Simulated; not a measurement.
# CuTe, PBE: a self-consistent calculation at fixed positions

Program: an electronic-structure code (development build), plane waves with its own PAW datasets. The cell is a known structure type with other elements put in, at an estimated volume. It was generated, and needn't be a real material.

## Input

Lengths are in Å, energies in eV and positions fractional. Keys for the starting density, mixing and convergence are left out.

```yaml
crystal:
  lattice:
    - [0.0, 2.86605131, 2.86605131]
    - [2.86605131, 0.0, 2.86605131]
    - [2.86605131, 2.86605131, 0.0]
  atoms:
    - { symbol: Cu, position: [0.0, 0.0, 0.0], spin: 1.0 }
    - { symbol: Te, position: [0.5, 0.5, 0.5] }
kpoints:
  mp_grid: { grid: [5, 5, 5], shift: [0.0, 0.0, 0.0] }
magnetization:
  spin_polarized: true
scf:
  occupations: { method: gaussian, width: 0.0124 }
hamiltonian:
  pseudopotentials: { kind: paw }
  xc: pbe
basis:
  ecutwfc: 420
```

## Result

- Free energy: -13604.9612 eV per cell, -6802.4806 eV per atom (its zero depends on the PAW datasets)
- Energy extrapolated to zero smearing: -13604.9608 eV per cell
- Valence electrons: 35
- k-points at the start of the run: 10
- Spin: collinear
- Total spin moment of the cell: about 0.1 μB

Electrons near each atom are the smooth valence density's integral over a sphere (radii in Å: Cu 1.40, Te 1.40). The spheres may overlap, only waves up to 11 Å⁻¹ are summed, and the values aren't ionic charges. The spin moments are the program's own, from other spheres that don't overlap.

| Atom | Electrons | Spin moment, μB |
|---|---|---|
| Cu 1 | 18.24 | 0.03 |
| Te 2 | 13.93 | 0.04 |

Long-wave Fourier components of the smooth valence density, as the integral over the cell of the density times exp(-iG·r), in electrons:

| h k l | d, Å | Re | Im |
|---|---|---|---|
| 0 0 1 | 3.309 | 5.01 | 0.00 |
| 0 1 0 | 3.309 | 5.01 | 0.00 |
| 1 0 0 | 3.309 | 5.01 | 0.00 |
| 1 1 1 | 3.309 | 5.01 | 0.00 |
| 0 1 1 | 2.866 | 23.2 | 0.00 |
| 1 0 1 | 2.866 | 23.2 | 0.00 |
| 1 1 0 | 2.866 | 23.2 | 0.00 |
| 0 1 -1 | 2.027 | 17.6 | 0.00 |
| 1 0 -1 | 2.027 | 17.6 | 0.00 |
| 1 1 2 | 2.027 | 17.6 | 0.00 |
| 1 -1 0 | 2.027 | 17.6 | 0.00 |
| 1 2 1 | 2.027 | 17.6 | 0.00 |
| 2 1 1 | 2.027 | 17.6 | 0.00 |
| 0 1 2 | 1.728 | 5.20 | 0.00 |

This state isn't known to be the ground state.
